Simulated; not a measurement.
# Yb4Rb2Cu2S8, a composed functional: a self-consistent calculation at fixed positions

Program: an electronic-structure code (development build), plane waves with its own PAW datasets. The cell is a known structure type with other elements put in, at an estimated volume. It was generated, and needn't be a real material.

## Input

Lengths are in Å, energies in eV and positions fractional. Keys for the starting density, mixing and convergence are left out.

```yaml
crystal:
  lattice:
    - [3.95229845, 0.0, 0.0]
    - [1.97614922, -6.76792845, 0.0]
    - [0.0, 0.0, -13.63962575]
  atoms:
    - { symbol: Yb, position: [0.36584, 0.26832, 0.93801] }
    - { symbol: Yb, position: [0.63416, 0.73168, 0.43801] }
    - { symbol: Yb, position: [0.63416, 0.73168, 0.06199] }
    - { symbol: Yb, position: [0.36584, 0.26832, 0.56199] }
    - { symbol: Rb, position: [0.10763, 0.78474, 0.75] }
    - { symbol: Rb, position: [0.89237, 0.21526, 0.25] }
    - { symbol: Cu, position: [0.83481, 0.33038, 0.75] }
    - { symbol: Cu, position: [0.16519, 0.66962, 0.25] }
    - { symbol: S, position: [0.42618, 0.14764, 0.75] }
    - { symbol: S, position: [0.57382, 0.85236, 0.25] }
    - { symbol: S, position: [0.26137, 0.47726, 0.39046] }
    - { symbol: S, position: [0.73863, 0.52274, 0.89046] }
    - { symbol: S, position: [0.73863, 0.52274, 0.60954] }
    - { symbol: S, position: [0.26137, 0.47726, 0.10954] }
    - { symbol: S, position: [0.0, 0.0, 0.0] }
    - { symbol: S, position: [0.0, 0.0, 0.5] }
kpoints:
  mp_grid: { grid: [5, 3, 2], shift: [0.0, 0.5, 0.5] }
magnetization:
  spin_polarized: false
scf:
  occupations: { method: fermi_dirac }
  lower_state_search: "off"
hamiltonian:
  pseudopotentials: { kind: paw }
  xc: { exchange: { pbe: 0.49, rpbe: 0.51 }, correlation: lda }
basis:
  ecutwfc: 420
```

## Result

- Free energy: -82865.4331 eV per cell, -5179.0896 eV per atom (its zero depends on the PAW datasets)
- Energy extrapolated to zero smearing: -82865.0565 eV per cell
- Valence electrons: 200
- k-points at the start of the run: 8
- Spin: not polarised

Electrons near each atom are the smooth valence density's integral over a sphere (radii in Å: Yb 1.40, Rb 1.40, Cu 1.40, S 1.32). The spheres may overlap, only waves up to 11 Å⁻¹ are summed, and the values aren't ionic charges.

| Atom | Electrons |
|---|---|
| Yb 1 | 22.03 |
| Yb 2 | 22.03 |
| Yb 3 | 22.03 |
| Yb 4 | 22.03 |
| Rb 5 | 7.52 |
| Rb 6 | 7.52 |
| Cu 7 | 18.72 |
| Cu 8 | 18.72 |
| S 9 | 5.51 |
| S 10 | 5.51 |
| S 11 | 5.51 |
| S 12 | 5.51 |
| S 13 | 5.51 |
| S 14 | 5.51 |
| S 15 | 5.41 |
| S 16 | 5.41 |

Long-wave Fourier components of the smooth valence density, as its integral over the cell times exp(-iG·r), in electrons:

| h k l | d, Å | Re | Im |
|---|---|---|---|
| 0 0 2 | 6.820 | 15.5 | 0.00 |
| 0 1 0 | 6.768 | -28.0 | 0.00 |
| 0 1 1 | 6.063 | 55.1 | 0.00 |
| 0 1 -1 | 6.063 | -55.1 | 0.00 |
| 0 1 2 | 4.804 | 7.21 | 0.00 |
| 0 1 -2 | 4.804 | 7.21 | 0.00 |
| 1 0 0 | 3.794 | -24.6 | 0.00 |
| 1 1 0 | 3.794 | -24.6 | 0.00 |
| 0 1 3 | 3.774 | 42.2 | 0.00 |
| 0 1 -3 | 3.774 | -42.2 | 0.00 |
| 1 0 1 | 3.655 | -5.78 | 0.00 |
| 1 0 -1 | 3.655 | 5.78 | 0.00 |
| 1 1 1 | 3.655 | 5.78 | 0.00 |
| 1 1 -1 | 3.655 | -5.78 | 0.00 |

This state isn't known to be the ground state.
